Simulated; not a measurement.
# Cl8Na2Br3, PBE: a self-consistent calculation at fixed positions

Program: an electronic-structure code (development build), plane waves with its own PAW datasets. The cell is a slab in vacuum. It was generated, and needn't be a real material.

## Input

Lengths are in Å, energies in eV and positions fractional. Keys for the starting density, mixing and convergence are left out.

```yaml
crystal:
  lattice:
    - [7.388413, 0.0, 0.0]
    - [-0.027676, 8.393196, 0.0]
    - [0.0, 0.0, 21.06750384]
  atoms:
    - { symbol: Cl, position: [0.472419, 0.343513, 0.43848527] }
    - { symbol: Cl, position: [0.711301, 0.902558, 0.47109226] }
    - { symbol: Cl, position: [0.21643, 0.920158, 0.47525715] }
    - { symbol: Cl, position: [0.441621, 0.104384, 0.59653502] }
    - { symbol: Na, position: [0.472206, 0.764043, 0.57142528] }
    - { symbol: Na, position: [0.985293, 0.640921, 0.48211791] }
    - { symbol: Cl, position: [0.937842, 0.144081, 0.59176608] }
    - { symbol: Cl, position: [0.160431, 0.50759, 0.57330373] }
    - { symbol: Cl, position: [0.927874, 0.304824, 0.43094766] }
    - { symbol: Cl, position: [0.72041, 0.521815, 0.55873021] }
    - { symbol: Br, position: [0.668409, 0.240515, 0.51779054] }
    - { symbol: Br, position: [0.455694, 0.051621, 0.40346498] }
    - { symbol: Br, position: [0.245881, 0.206757, 0.50797082] }
kpoints:
  mp_grid: { grid: [3, 2, 1], shift: [0.5, 0.5, 0.0] }
magnetization:
  spin_polarized: false
scf:
  occupations: { method: methfessel_paxton, width: 0.2262 }
  lower_state_search: "off"
hamiltonian:
  pseudopotentials: { kind: paw }
  xc: pbe
efield:
  axis: 3
  dipole_correction: true
basis:
  ecutwfc: 420
```

## Result

- Free energy: -19956.7367 eV per cell, -1535.1336 eV per atom (its zero depends on the PAW datasets)
- Energy extrapolated to zero smearing: -19956.7041 eV per cell
- Valence electrons: 95
- k-points at the start of the run: 3
- Spin: not polarised

Electrons near each atom are the smooth valence density's integral over a sphere (radii in Å: Cl 1.28, Na 1.40, Br 1.40). The spheres may overlap, only waves up to 11 Å⁻¹ are summed, and the values aren't ionic charges.

| Atom | Electrons |
|---|---|
| Cl 1 | 6.14 |
| Cl 2 | 6.08 |
| Cl 3 | 6.12 |
| Cl 4 | 6.10 |
| Na 5 | 8.14 |
| Na 6 | 8.23 |
| Cl 7 | 6.00 |
| Cl 8 | 6.09 |
| Cl 9 | 6.05 |
| Cl 10 | 6.14 |
| Br 11 | 5.84 |
| Br 12 | 5.92 |
| Br 13 | 5.87 |

Long-wave Fourier components of the smooth valence density, as its integral over the cell times exp(-iG·r), in electrons:

| h k l | d, Å | Re | Im |
|---|---|---|---|
| 0 0 1 | 21.067 | -86.5 | 5.51 |
| 0 0 2 | 10.534 | 64.1 | -8.81 |
| 0 1 0 | 8.393 | 4.67 | -11.5 |
| 0 1 1 | 7.797 | -5.17 | 7.25 |
| 0 1 -1 | 7.797 | -1.50 | 11.5 |
| 1 0 0 | 7.388 | -6.69 | -0.31 |
| 0 0 3 | 7.022 | -35.7 | 8.59 |
| 1 0 1 | 6.972 | 5.63 | -0.56 |
| 1 0 -1 | 6.972 | 4.49 | 0.50 |
| 0 1 2 | 6.564 | 3.69 | 0.02 |
| 0 1 -2 | 6.564 | -3.30 | -7.78 |
| 1 0 2 | 6.049 | -1.84 | 2.56 |
| 1 0 -2 | 6.049 | 0.11 | -0.89 |
| 1 -1 0 | 5.555 | -13.1 | -5.64 |

This state isn't known to be the ground state.
